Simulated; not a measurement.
# Au2Br6Bi2, r2SCAN: a self-consistent calculation at fixed positions

Program: an electronic-structure code (development build), plane waves with its own PAW datasets. The cell is a known structure type with other elements put in, then strained and with its atoms displaced. It was generated, and needn't be a real material.

## Input

Lengths are in Å, energies in eV and positions fractional. Keys for the starting density, mixing and convergence are left out.

```yaml
crystal:
  lattice:
    - [0.080739, 7.053927, 0.244277]
    - [7.638415, 0.080739, 0.035589]
    - [3.833644, 3.389334, -5.052711]
  atoms:
    - { symbol: Au, position: [0.98004, 0.981287, 0.034136] }
    - { symbol: Au, position: [0.463286, 0.48507, 0.994082] }
    - { symbol: Br, position: [0.196567, 0.223685, 0.985668] }
    - { symbol: Br, position: [0.222776, 0.737241, 0.001825] }
    - { symbol: Br, position: [0.770365, 0.733632, 0.033707] }
    - { symbol: Br, position: [0.792004, 0.246554, 0.011658] }
    - { symbol: Br, position: [0.720016, 0.691904, 0.602988] }
    - { symbol: Br, position: [0.261908, 0.282988, 0.461615] }
    - { symbol: Bi, position: [0.737983, 0.224293, 0.524483] }
    - { symbol: Bi, position: [0.216902, 0.761635, 0.495073] }
kpoints:
  mp_grid: { grid: [3, 3, 4], shift: [0.0, 0.0, 0.5] }
magnetization:
  spin_polarized: false
scf:
  occupations: { method: fermi_dirac, width: 0.0115 }
  lower_state_search: "off"
hamiltonian:
  pseudopotentials: { kind: paw }
  xc: r2scan
basis:
  ecutwfc: 500
```

## Result

- Free energy: -67902.0410 eV per cell, -6790.2041 eV per atom (its zero depends on the PAW datasets)
- Energy extrapolated to zero smearing: -67902.0374 eV per cell
- Valence electrons: 110
- k-points at the start of the run: 18
- Spin: not polarised

Electrons near each atom are the smooth valence density's integral over a sphere (radii in Å: Au 1.40, Br 1.40, Bi 1.40). The spheres may overlap, only waves up to 11 Å⁻¹ are summed, and the values aren't ionic charges.

| Atom | Electrons |
|---|---|
| Au 1 | 18.25 |
| Au 2 | 18.25 |
| Br 3 | 6.40 |
| Br 4 | 6.16 |
| Br 5 | 6.14 |
| Br 6 | 6.20 |
| Br 7 | 6.56 |
| Br 8 | 6.15 |
| Bi 9 | 12.52 |
| Bi 10 | 12.53 |

Long-wave Fourier components of the smooth valence density, as its integral over the cell times exp(-iG·r), in electrons:

| h k l | d, Å | Re | Im |
|---|---|---|---|
| 0 1 0 | 6.174 | -0.34 | 0.30 |
| 0 1 1 | 6.124 | -0.97 | -3.34 |
| 1 0 0 | 6.019 | 5.36 | -1.44 |
| 1 0 1 | 5.647 | 0.08 | -5.60 |
| 1 1 1 | 5.233 | 18.8 | 0.46 |
| 0 0 1 | 5.183 | 19.7 | -0.55 |
| 1 -1 0 | 5.122 | 19.1 | 0.51 |
| 0 2 1 | 3.818 | 38.6 | 1.44 |
| 1 1 0 | 3.792 | 38.3 | 8.51 |
| 1 -1 -1 | 3.727 | 38.2 | 6.67 |
| 1 1 2 | 3.582 | 37.8 | 4.37 |
| 1 -1 1 | 3.565 | 37.4 | 1.94 |
| 2 0 1 | 3.520 | 36.8 | 10.1 |
| 1 2 1 | 3.259 | -6.37 | -4.85 |

This state isn't known to be the ground state.
